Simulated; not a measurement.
# Nb2Cr4, PBE: a self-consistent calculation at fixed positions

Program: an electronic-structure code (development build), plane waves with its own PAW datasets. The cell is strained, with displaced atoms. It was generated, and needn't be a real material.

## Input

Lengths are in Å, energies in eV and positions fractional. Keys for the starting density, mixing and convergence are left out.

```yaml
crystal:
  lattice:
    - [0.052018, 3.507592, 3.47778]
    - [3.616511, 0.031799, 3.497999]
    - [3.593786, 3.505085, 0.054525]
  atoms:
    - { symbol: Nb, position: [0.015261, 0.00565, 0.96917] }
    - { symbol: Nb, position: [0.242508, 0.275698, 0.274417] }
    - { symbol: Cr, position: [0.592884, 0.64369, 0.63537] }
    - { symbol: Cr, position: [0.133422, 0.663248, 0.58472] }
    - { symbol: Cr, position: [0.711628, 0.625033, 0.060564] }
    - { symbol: Cr, position: [0.615579, 0.13342, 0.640352] }
kpoints:
  mp_grid: { grid: [5, 5, 5], shift: [0.5, 0.5, 0.0] }
magnetization:
  spin_polarized: false
scf:
  occupations: { method: fermi_dirac }
  lower_state_search: "off"
hamiltonian:
  pseudopotentials: { kind: paw }
  xc: pbe
basis:
  ecutwfc: 420
```

## Result

- Free energy: -22614.7882 eV per cell, -3769.1314 eV per atom (its zero depends on the PAW datasets)
- Energy extrapolated to zero smearing: -22614.6802 eV per cell
- Valence electrons: 82
- k-points at the start of the run: 63
- Spin: not polarised

Electrons near each atom are the smooth valence density's integral over a sphere (radii in Å: Nb 1.40, Cr 1.40). The spheres may overlap, only waves up to 11 Å⁻¹ are summed, and the values aren't ionic charges.

| Atom | Electrons |
|---|---|
| Nb 1 | 11.39 |
| Nb 2 | 11.37 |
| Cr 3 | 13.84 |
| Cr 4 | 13.95 |
| Cr 5 | 13.93 |
| Cr 6 | 13.84 |

Long-wave Fourier components of the smooth valence density, as its integral over the cell times exp(-iG·r), in electrons:

| h k l | d, Å | Re | Im |
|---|---|---|---|
| 1 1 1 | 4.105 | -6.58 | -4.14 |
| 0 1 0 | 4.055 | -5.58 | 8.70 |
| 1 0 0 | 4.026 | -3.48 | 6.25 |
| 0 0 1 | 4.021 | -6.25 | 11.3 |
| 0 1 1 | 3.578 | -4.06 | 3.02 |
| 1 0 1 | 3.490 | 0.41 | 1.43 |
| 1 1 0 | 3.460 | -1.59 | 0.95 |
| 1 2 1 | 2.514 | 10.0 | -3.57 |
| 1 1 2 | 2.509 | 10.1 | -2.45 |
| 1 -1 0 | 2.489 | 9.10 | -3.30 |
| 2 1 1 | 2.469 | 8.76 | -7.73 |
| 1 0 -1 | 2.462 | 13.5 | 11.9 |
| 0 1 -1 | 2.445 | 9.92 | -2.56 |
| 1 2 2 | 2.166 | 11.0 | -12.8 |

This state isn't known to be the ground state.
